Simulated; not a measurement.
# Os2As4, r2SCAN: a self-consistent calculation at fixed positions

Program: an electronic-structure code (development build), plane waves with its own PAW datasets. The cell is a known structure type with other elements put in, then strained and with its atoms displaced. It was generated, and needn't be a real material.

## Input

Lengths are in Å, energies in eV and positions fractional. Keys for the starting density, mixing and convergence are left out.

```yaml
crystal:
  lattice:
    - [5.387664, 0.016819, -0.00921]
    - [0.019211, 6.185282, -0.007232]
    - [-0.005101, -0.003507, 2.971874]
  atoms:
    - { symbol: Os, position: [0.984981, 0.006655, 0.044132] }
    - { symbol: Os, position: [0.514336, 0.497085, 0.438275] }
    - { symbol: As, position: [0.167459, 0.348784, 0.944804] }
    - { symbol: As, position: [0.798059, 0.635599, 0.980244] }
    - { symbol: As, position: [0.68045, 0.139134, 0.504639] }
    - { symbol: As, position: [0.345991, 0.892324, 0.481237] }
kpoints:
  mp_grid: { grid: [4, 3, 6], shift: [0.5, 0.0, 0.5] }
magnetization:
  spin_polarized: false
scf:
  occupations: { method: methfessel_paxton, width: 0.0149 }
  lower_state_search: "off"
hamiltonian:
  pseudopotentials: { kind: paw }
  xc: r2scan
basis:
  ecutwfc: 500
```

## Result

- Free energy: -42253.7999 eV per cell, -7042.3000 eV per atom (its zero depends on the PAW datasets)
- Energy extrapolated to zero smearing: -42253.7999 eV per cell
- Valence electrons: 92
- k-points at the start of the run: 36
- Spin: not polarised

Electrons near each atom are the smooth valence density's integral over a sphere (radii in Å: Os 1.40, As 1.40). The spheres may overlap, only waves up to 11 Å⁻¹ are summed, and the values aren't ionic charges.

| Atom | Electrons |
|---|---|
| Os 1 | 15.32 |
| Os 2 | 15.33 |
| As 3 | 14.33 |
| As 4 | 14.64 |
| As 5 | 14.74 |
| As 6 | 14.32 |

Long-wave Fourier components of the smooth valence density, as the integral over the cell of the density times exp(-iG·r), in electrons:

| h k l | d, Å | Re | Im |
|---|---|---|---|
| 0 1 0 | 6.185 | 2.36 | -3.53 |
| 1 0 0 | 5.388 | -2.53 | 4.67 |
| 1 1 0 | 4.075 | 6.60 | -4.88 |
| 1 -1 0 | 4.050 | 11.4 | 0.61 |
| 0 2 0 | 3.093 | 14.4 | -1.06 |
| 0 0 1 | 2.972 | -0.26 | -2.27 |
| 2 0 0 | 2.694 | -5.87 | -1.16 |
| 1 2 0 | 2.689 | 29.8 | -0.84 |
| 0 1 -1 | 2.681 | -11.5 | 3.40 |
| 0 1 1 | 2.676 | -6.65 | -1.48 |
| 1 -2 0 | 2.675 | -34.3 | 0.48 |
| 1 0 -1 | 2.606 | 29.7 | -2.74 |
| 1 0 1 | 2.599 | 31.6 | 3.59 |
| 2 1 0 | 2.475 | -18.8 | 5.98 |

This state isn't known to be the ground state.
